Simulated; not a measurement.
# Mg2K3, r2SCAN: a self-consistent calculation at fixed positions

Program: an electronic-structure code (development build), plane waves with its own PAW datasets. The system is an isolated atom, molecule or cluster in a periodic box.

## Input

Lengths are in Å, energies in eV and positions fractional. Keys for the starting density, mixing and convergence are left out.

```yaml
crystal:
  lattice:
    - [16.26095, 0.0, 0.0]
    - [0.0, 16.26095, 0.0]
    - [0.0, 0.0, 16.26095]
  atoms:
    - { symbol: Mg, position: [0.5, 0.5, 0.5] }
    - { symbol: K, position: [0.381860498, 0.618139502, 0.618139502] }
    - { symbol: Mg, position: [0.5, 0.736279003, 0.5] }
    - { symbol: K, position: [0.381860498, 0.618139502, 0.381860498] }
    - { symbol: K, position: [0.381860498, 0.381860498, 0.381860498] }
kpoints:
  mp_grid: { grid: [1, 1, 1], shift: [0.0, 0.0, 0.0] }
magnetization:
  spin_polarized: false
scf:
  occupations: { method: gaussian, width: 0.0154 }
  lower_state_search: "off"
hamiltonian:
  pseudopotentials: { kind: paw }
  xc: r2scan
basis:
  ecutwfc: 500
```

## Result

- Free energy: -8475.2085 eV per cell, -1695.0417 eV per atom (its zero depends on the PAW datasets)
- Energy extrapolated to zero smearing: -8475.2042 eV per cell
- Valence electrons: 47
- k-points at the start of the run: 1
- Spin: not polarised

Electrons near each atom are the smooth valence density's integral over a sphere (radii in Å: Mg 1.40, K 1.40). The spheres may overlap, only waves up to 11 Å⁻¹ are summed, and the values aren't ionic charges.

| Atom | Electrons |
|---|---|
| Mg 1 | 8.76 |
| K 2 | 7.82 |
| Mg 3 | 8.72 |
| K 4 | 7.83 |
| K 5 | 7.81 |

Long-wave Fourier components of the smooth valence density, as its integral over the cell times exp(-iG·r), in electrons:

| h k l | d, Å | Re | Im |
|---|---|---|---|
| 0 0 1 | 16.261 | -39.1 | -5.93 |
| 0 1 0 | 16.261 | -30.1 | 15.8 |
| 1 0 0 | 16.261 | -38.9 | -17.5 |
| 0 1 1 | 11.498 | 20.8 | -9.73 |
| 0 1 -1 | 11.498 | 28.2 | -18.3 |
| 1 0 1 | 11.498 | 29.2 | 16.8 |
| 1 0 -1 | 11.498 | 37.1 | 8.42 |
| 1 1 0 | 11.498 | 28.2 | -1.38 |
| 1 -1 0 | 11.498 | 20.5 | 26.5 |
| 1 1 1 | 9.388 | -17.6 | 2.95 |
| 1 1 -1 | 9.388 | -28.7 | 4.14 |
| 1 -1 1 | 9.388 | -17.3 | -27.1 |
| 1 -1 -1 | 9.388 | -17.7 | -16.2 |
| 0 0 2 | 8.130 | 21.0 | 7.94 |

This state isn't known to be the ground state.
